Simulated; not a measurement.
# Cu2Si2Co2, ωPBEh: a self-consistent calculation at fixed positions

Program: an electronic-structure code (development build), plane waves with its own PAW datasets. The cell is a known structure type with other elements put in, at an estimated volume. It was generated, and needn't be a real material.

## Input

Lengths are in Å, energies in eV and positions fractional. Keys for the starting density, mixing and convergence are left out.

```yaml
crystal:
  lattice:
    - [4.607644, 0.0, 0.0]
    - [0.0, 4.43962, 0.0]
    - [0.0, 0.0, 7.771269]
  atoms:
    - { symbol: Cu, position: [0.0, 0.0, 0.5498], spin: 1.0 }
    - { symbol: Cu, position: [0.5, 0.5, 0.4502], spin: 1.0 }
    - { symbol: Si, position: [0.0, 0.0, 0.0127], spin: 0.0 }
    - { symbol: Si, position: [0.5, 0.5, 0.9873], spin: 0.0 }
    - { symbol: Co, position: [0.0, 0.5, 0.2725], spin: 3.0 }
    - { symbol: Co, position: [0.5, 0.0, 0.7275], spin: 3.0 }
kpoints:
  mp_grid: { grid: [4, 4, 3], shift: [0, 0, 0] }
magnetization:
  spin_polarized: true
scf:
  occupations: { method: methfessel_paxton, width: 0.017 }
hamiltonian:
  pseudopotentials: { kind: paw }
  xc: wpbeh
basis:
  ecutwfc: 420
```

## Result

- Free energy: -24764.4111 eV per cell, -4127.4018 eV per atom (its zero depends on the PAW datasets)
- Energy extrapolated to zero smearing: -24764.4111 eV per cell
- Valence electrons: 80
- k-points at the start of the run: 18
- Spin: collinear
- Total spin moment of the cell: about 4.8 μB

Electrons near each atom are the smooth valence density's integral over a sphere (radii in Å: Cu 1.40, Si 1.40, Co 1.39). The spheres may overlap, only waves up to 11 Å⁻¹ are summed, and the values aren't ionic charges. The spin moments are the program's own, from other spheres that don't overlap.

| Atom | Electrons | Spin moment, μB |
|---|---|---|
| Cu 1 | 18.10 | 0.02 |
| Cu 2 | 18.10 | 0.02 |
| Si 3 | 2.66 | 0.09 |
| Si 4 | 2.66 | 0.09 |
| Co 5 | 15.91 | 2.15 |
| Co 6 | 15.91 | 2.15 |

Long-wave Fourier components of the smooth valence density, as its integral over the cell times exp(-iG·r), in electrons:

| h k l | d, Å | Re | Im |
|---|---|---|---|
| 0 0 1 | 7.771 | -32.6 | 0.00 |
| 1 0 1 | 3.963 | 0.00 | -18.1 |
| 1 0 -1 | 3.963 | 0.00 | 18.1 |
| 0 0 2 | 3.886 | 2.65 | 0.00 |
| 0 1 1 | 3.855 | 0.00 | 37.1 |
| 0 1 -1 | 3.855 | 0.00 | -37.1 |
| 1 1 0 | 3.197 | 6.39 | 0.00 |
| 1 -1 0 | 3.197 | 6.39 | 0.00 |
| 1 0 2 | 2.970 | 0.00 | -10.4 |
| 1 0 -2 | 2.970 | 0.00 | 10.4 |
| 1 1 1 | 2.957 | -22.3 | 0.00 |
| 1 1 -1 | 2.957 | -22.3 | 0.00 |
| 1 -1 1 | 2.957 | -22.3 | 0.00 |
| 1 -1 -1 | 2.957 | -22.3 | 0.00 |

This state isn't known to be the ground state.
